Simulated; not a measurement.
# SnTaO3, PBE0 with spin-orbit coupling: a self-consistent calculation at fixed positions

Program: an electronic-structure code (development build), plane waves with its own PAW datasets. The cell matches entry 1001775 of the Crystallography Open Database, at 0.973 times its volume per atom.

## Input

Lengths are in Å, energies in eV and positions fractional. Keys for the starting density, mixing and convergence are left out.

```yaml
crystal:
  lattice:
    - [3.844359, 0.0, 0.0]
    - [0.0, 3.844359, 0.0]
    - [0.0, 0.0, 3.844359]
  atoms:
    - { symbol: Sn, position: [0.0, 0.0, 0.0] }
    - { symbol: Ta, position: [0.5, 0.5, 0.5] }
    - { symbol: O, position: [0.0, 0.5, 0.5] }
    - { symbol: O, position: [0.5, 0.0, 0.5] }
    - { symbol: O, position: [0.5, 0.5, 0.0] }
kpoints:
  mp_grid: { grid: [3, 3, 3], shift: [0, 0, 0] }
magnetization:
  noncollinear: true
  spin_orbit: true
scf:
  occupations: { method: fermi_dirac }
hamiltonian:
  pseudopotentials: { kind: paw_fr }
  xc: pbe0
basis:
  ecutwfc: 420
```

## Result

The hybrid ran on the mesh above. Its free energy and density were then corrected to a 5×5×5 mesh, by adding the change that a PBE run showed between the two meshes.

- Free energy: -17663.6158 eV per cell, -3532.7232 eV per atom (its zero depends on the PAW datasets)
- Valence electrons: 45
- k-points at the start of the run: 4
- Spin: spinor wavefunctions, with every site's spin moment under 0.01 μB

Electrons near each atom are the smooth valence density's integral over a sphere (radii in Å: Sn 1.40, Ta 1.40, O 0.95). The spheres may overlap, only waves up to 11 Å⁻¹ are summed, and the values aren't ionic charges.

| Atom | Electrons |
|---|---|
| Sn 1 | 12.01 |
| Ta 2 | 12.66 |
| O 3 | 5.90 |
| O 4 | 5.90 |
| O 5 | 5.90 |

Long-wave Fourier components of the smooth valence density, as its integral over the cell times exp(-iG·r), in electrons:

| h k l | d, Å | Re | Im |
|---|---|---|---|
| 0 0 1 | 3.844 | -3.65 | 0.00 |
| 0 1 0 | 3.844 | -3.65 | 0.00 |
| 1 0 0 | 3.844 | -3.65 | 0.00 |
| 0 1 1 | 2.718 | 8.99 | 0.00 |
| 0 1 -1 | 2.718 | 8.99 | 0.00 |
| 1 0 1 | 2.718 | 8.99 | 0.00 |
| 1 0 -1 | 2.718 | 8.99 | 0.00 |
| 1 1 0 | 2.718 | 8.99 | 0.00 |
| 1 -1 0 | 2.718 | 8.99 | 0.00 |
| 1 1 1 | 2.220 | 12.2 | 0.00 |
| 1 1 -1 | 2.220 | 12.2 | 0.00 |
| 1 -1 1 | 2.220 | 12.2 | 0.00 |
| 1 -1 -1 | 2.220 | 12.2 | 0.00 |
| 0 0 2 | 1.922 | 16.9 | 0.00 |

A later search on this cell and these settings reached a lower state, so the state above isn't the ground state.
